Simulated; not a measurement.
# Ba2Zn2S2O2, r2SCAN: a self-consistent calculation at fixed positions

Program: an electronic-structure code (development build), plane waves with its own PAW datasets. The cell is disordered. It was generated, and needn't be a real material.

## Input

Lengths are in Å, energies in eV and positions fractional. Keys for the starting density, mixing and convergence are left out.

```yaml
crystal:
  lattice:
    - [5.671957, 0.685045, -1.01911]
    - [-0.765846, 5.69081, 1.37791]
    - [-0.671101, 0.40479, 5.221374]
  atoms:
    - { symbol: Ba, position: [0.303412, 0.726898, 0.405732] }
    - { symbol: Ba, position: [0.917708, 0.480896, 0.867748] }
    - { symbol: Zn, position: [0.348444, 0.121546, 0.866027] }
    - { symbol: Zn, position: [0.794256, 0.944861, 0.971028] }
    - { symbol: S, position: [0.77189, 0.973205, 0.412746] }
    - { symbol: S, position: [0.523377, 0.447972, 0.140531] }
    - { symbol: O, position: [0.296525, 0.222336, 0.33932] }
    - { symbol: O, position: [0.898282, 0.30915, 0.414616] }
kpoints:
  mp_grid: { grid: [3, 3, 4], shift: [0.5, 0.5, 0.5] }
magnetization:
  spin_polarized: false
scf:
  occupations: { method: fermi_dirac, width: 0.012 }
  lower_state_search: "off"
hamiltonian:
  pseudopotentials: { kind: paw }
  xc: r2scan
basis:
  ecutwfc: 500
```

## Result

- Free energy: -21527.4277 eV per cell, -2690.9285 eV per atom (its zero depends on the PAW datasets)
- Energy extrapolated to zero smearing: -21527.4266 eV per cell
- Valence electrons: 68
- k-points at the start of the run: 18
- Spin: not polarised

Electrons near each atom are the smooth valence density's integral over a sphere (radii in Å: Ba 1.40, Zn 1.40, S 1.32, O 0.95). The spheres may overlap, only waves up to 11 Å⁻¹ are summed, and the values aren't ionic charges.

| Atom | Electrons |
|---|---|
| Ba 1 | 7.41 |
| Ba 2 | 7.42 |
| Zn 3 | 10.99 |
| Zn 4 | 11.17 |
| S 5 | 5.25 |
| S 6 | 5.20 |
| O 7 | 5.45 |
| O 8 | 5.46 |

Long-wave Fourier components of the smooth valence density, as the integral over the cell of the density times exp(-iG·r), in electrons:

| h k l | d, Å | Re | Im |
|---|---|---|---|
| 0 1 0 | 5.587 | 8.96 | -9.06 |
| 1 0 0 | 5.551 | -0.63 | 1.74 |
| 0 0 1 | 4.790 | 7.46 | -2.45 |
| 0 1 1 | 4.396 | 6.65 | 3.66 |
| 1 0 -1 | 4.286 | -1.32 | 4.40 |
| 1 1 0 | 4.025 | -9.47 | 3.71 |
| 1 -1 -1 | 3.912 | 0.98 | -3.39 |
| 1 -1 0 | 3.856 | 2.61 | 0.95 |
| 1 0 1 | 3.200 | -2.63 | 6.63 |
| 0 1 -1 | 3.170 | 7.19 | -3.87 |
| 1 1 1 | 3.115 | -6.99 | -1.46 |
| 1 1 -1 | 3.049 | -8.32 | 16.9 |
| 0 2 1 | 2.840 | 20.9 | 6.93 |
| 0 2 0 | 2.794 | 3.62 | 0.69 |

This state isn't known to be the ground state.
